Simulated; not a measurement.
# Sc, PBE: a self-consistent calculation at fixed positions

Program: an electronic-structure code (development build), plane waves with its own PAW datasets. The cell is a known structure type with other elements put in, at an estimated volume. It was generated, and needn't be a real material.

## Input

Lengths are in Å, energies in eV and positions fractional. Keys for the starting density, mixing and convergence are left out.

```yaml
crystal:
  lattice:
    - [0.0, 2.167512, 2.167512]
    - [2.167512, 0.0, 2.167512]
    - [2.167512, 2.167512, 0.0]
  atoms:
    - { symbol: Sc, position: [0.0, 0.0, 0.0] }
kpoints:
  mp_grid: { grid: [7, 7, 7], shift: [0.0, 0.0, 0.0] }
magnetization:
  spin_polarized: false
scf:
  occupations: { method: methfessel_paxton, width: 0.1075 }
  lower_state_search: "off"
hamiltonian:
  pseudopotentials: { kind: paw }
  xc: pbe
basis:
  ecutwfc: 420
```

## Result

- Free energy: -2135.6100 eV per cell, -2135.6100 eV per atom (its zero depends on the PAW datasets)
- Energy extrapolated to zero smearing: -2135.6102 eV per cell
- Valence electrons: 11
- k-points at the start of the run: 20
- Spin: not polarised

Electrons near each atom are the smooth valence density's integral over a sphere (radii in Å: Sc 1.40). The spheres may overlap, only waves up to 11 Å⁻¹ are summed, and the values aren't ionic charges.

| Atom | Electrons |
|---|---|
| Sc 1 | 9.74 |

Long-wave Fourier components of the smooth valence density, as its integral over the cell times exp(-iG·r), in electrons:

| h k l | d, Å | Re | Im |
|---|---|---|---|
| 0 0 1 | 2.503 | 5.32 | 0.00 |
| 0 1 0 | 2.503 | 5.32 | 0.00 |
| 1 0 0 | 2.503 | 5.32 | 0.00 |
| 1 1 1 | 2.503 | 5.32 | 0.00 |
| 0 1 1 | 2.167 | 4.57 | 0.00 |
| 1 0 1 | 2.167 | 4.57 | 0.00 |
| 1 1 0 | 2.167 | 4.57 | 0.00 |
| 0 1 -1 | 1.533 | 2.56 | 0.00 |
| 1 0 -1 | 1.533 | 2.56 | 0.00 |
| 1 1 2 | 1.533 | 2.56 | 0.00 |
| 1 -1 0 | 1.533 | 2.56 | 0.00 |
| 1 2 1 | 1.533 | 2.56 | 0.00 |
| 2 1 1 | 1.533 | 2.56 | 0.00 |
| 0 1 2 | 1.307 | 1.59 | 0.00 |

This state isn't known to be the ground state.
